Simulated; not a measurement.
# K2Cl6, a composed functional: a self-consistent calculation at fixed positions

Program: an electronic-structure code (development build), plane waves with its own PAW datasets. The cell is a known structure type with other elements put in, at an estimated volume. It was generated, and needn't be a real material.

## Input

Lengths are in Å, energies in eV and positions fractional. Keys for the starting density, mixing and convergence are left out.

```yaml
crystal:
  lattice:
    - [3.860416, 6.686436, 0.0]
    - [-3.860416, 6.686436, 0.0]
    - [0.0, 0.0, 4.381661]
  atoms:
    - { symbol: K, position: [0.3333, 0.3334, 0.25] }
    - { symbol: K, position: [0.6666, 0.6667, 0.75] }
    - { symbol: Cl, position: [0.3882, 0.9136, 0.25] }
    - { symbol: Cl, position: [0.0864, 0.3018, 0.75] }
    - { symbol: Cl, position: [0.6982, 0.3882, 0.25] }
    - { symbol: Cl, position: [0.6118, 0.0864, 0.75] }
    - { symbol: Cl, position: [0.9136, 0.6982, 0.25] }
    - { symbol: Cl, position: [0.3018, 0.6118, 0.75] }
kpoints:
  mp_grid: { grid: [2, 2, 3], shift: [0, 0, 0] }
magnetization:
  spin_polarized: false
scf:
  occupations: { method: fermi_dirac, width: 0.0359 }
hamiltonian:
  pseudopotentials: { kind: paw }
  xc:
    exchange: pbe
    correlation: pbe
    exx: { coeff: 0.157, omega: 0.294 }
basis:
  ecutwfc: 420
```

## Result

The hybrid ran on the mesh above. Its free energy and density were then corrected to a 3×3×4 mesh, by adding the change that a PBE run showed between the two meshes.

- Free energy: -9557.8015 eV per cell, -1194.7252 eV per atom (its zero depends on the PAW datasets)
- Valence electrons: 60
- k-points at the start of the run: 8
- Spin: not polarised

Electrons near each atom are the smooth valence density's integral over a sphere (radii in Å: K 1.40, Cl 1.28). The spheres may overlap, only waves up to 11 Å⁻¹ are summed, and the values aren't ionic charges.

| Atom | Electrons |
|---|---|
| K 1 | 7.90 |
| K 2 | 7.90 |
| Cl 3 | 5.98 |
| Cl 4 | 5.98 |
| Cl 5 | 5.98 |
| Cl 6 | 5.98 |
| Cl 7 | 5.98 |
| Cl 8 | 5.98 |

Long-wave Fourier components of the smooth valence density, as its integral over the cell times exp(-iG·r), in electrons:

| h k l | d, Å | Re | Im |
|---|---|---|---|
| 1 0 0 | 6.686 | -10.4 | 0.00 |
| 0 1 0 | 6.686 | -10.4 | 0.00 |
| 1 1 0 | 6.686 | -10.4 | 0.00 |
| 1 -1 0 | 3.860 | 1.84 | 0.01 |
| 1 2 0 | 3.860 | 1.84 | 0.00 |
| 2 1 0 | 3.860 | 1.84 | 0.00 |
| 0 1 1 | 3.665 | -3.06 | 0.00 |
| 0 1 -1 | 3.665 | 3.06 | 0.00 |
| 1 0 1 | 3.665 | -3.06 | 0.00 |
| 1 0 -1 | 3.665 | 3.06 | 0.00 |
| 1 1 1 | 3.665 | 3.06 | 0.00 |
| 1 1 -1 | 3.665 | -3.06 | 0.00 |
| 2 0 0 | 3.343 | -6.78 | 0.00 |
| 0 2 0 | 3.343 | -6.78 | 0.00 |

This state isn't known to be the ground state.
